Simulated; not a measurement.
# Hf4Co4As4, a composed functional: a self-consistent calculation at fixed positions

Program: an electronic-structure code (development build), plane waves with its own PAW datasets. The cell is a known structure type with other elements put in, then strained and with its atoms displaced. It was generated, and needn't be a real material.

## Input

Lengths are in Å, energies in eV and positions fractional. Keys for the starting density, mixing and convergence are left out.

```yaml
crystal:
  lattice:
    - [6.775746, -0.029079, -0.039692]
    - [-0.017299, 3.943126, 0.064321]
    - [-0.045351, 0.123539, 7.376851]
  atoms:
    - { symbol: Hf, position: [0.001351, 0.235226, 0.674964] }
    - { symbol: Hf, position: [0.512464, 0.758828, 0.16603] }
    - { symbol: Hf, position: [0.569307, 0.237548, 0.823817] }
    - { symbol: Hf, position: [0.98669, 0.729047, 0.336921] }
    - { symbol: Co, position: [0.124276, 0.169593, 0.07283] }
    - { symbol: Co, position: [0.371714, 0.705853, 0.561761] }
    - { symbol: Co, position: [0.672625, 0.258478, 0.421638] }
    - { symbol: Co, position: [0.862722, 0.747823, 0.943136] }
    - { symbol: As, position: [0.261526, 0.241027, 0.389499] }
    - { symbol: As, position: [0.256305, 0.738172, 0.86622] }
    - { symbol: As, position: [0.797902, 0.237968, 0.130918] }
    - { symbol: As, position: [0.719148, 0.769243, 0.64157] }
kpoints:
  mp_grid: { grid: [3, 5, 3], shift: [0.0, 0.5, 0.5] }
magnetization:
  spin_polarized: false
scf:
  occupations: { method: cold, width: 0.1225 }
  lower_state_search: "off"
hamiltonian:
  pseudopotentials: { kind: paw }
  xc: { exchange: { b88: 0.66, rpw86: 0.34 }, correlation: pbe }
basis:
  ecutwfc: 420
```

## Result

- Free energy: -103139.9572 eV per cell, -8594.9964 eV per atom (its zero depends on the PAW datasets)
- Energy extrapolated to zero smearing: -103139.9674 eV per cell
- Valence electrons: 232
- k-points at the start of the run: 23
- Spin: not polarised

Electrons near each atom are the smooth valence density's integral over a sphere (radii in Å: Hf 1.40, Co 1.39, As 1.40). The spheres may overlap, only waves up to 11 Å⁻¹ are summed, and the values aren't ionic charges.

| Atom | Electrons |
|---|---|
| Hf 1 | 23.97 |
| Hf 2 | 23.90 |
| Hf 3 | 24.09 |
| Hf 4 | 24.01 |
| Co 5 | 16.79 |
| Co 6 | 16.81 |
| Co 7 | 16.80 |
| Co 8 | 16.89 |
| As 9 | 14.37 |
| As 10 | 14.26 |
| As 11 | 14.68 |
| As 12 | 14.60 |

Long-wave Fourier components of the smooth valence density, as the integral over the cell of the density times exp(-iG·r), in electrons:

| h k l | d, Å | Re | Im |
|---|---|---|---|
| 0 0 1 | 7.373 | -0.81 | 0.68 |
| 1 0 0 | 6.775 | 5.32 | 16.3 |
| 1 0 -1 | 5.019 | 0.63 | 9.84 |
| 1 0 1 | 4.960 | -4.92 | 0.93 |
| 0 1 0 | 3.941 | 6.06 | 1.11 |
| 0 0 2 | 3.687 | -7.67 | 0.15 |
| 0 1 1 | 3.525 | 23.6 | 2.76 |
| 0 1 -1 | 3.429 | -2.84 | 3.74 |
| 1 -1 0 | 3.419 | -2.93 | 9.16 |
| 1 1 0 | 3.394 | 11.5 | -9.00 |
| 2 0 0 | 3.388 | 17.1 | -7.86 |
| 1 0 -2 | 3.255 | -2.27 | -9.17 |
| 1 0 2 | 3.222 | 6.48 | -6.94 |
| 1 -1 -1 | 3.144 | 10.5 | 1.08 |

This state isn't known to be the ground state. Spin polarisation was switched off, and a magnetic state may lie much lower.
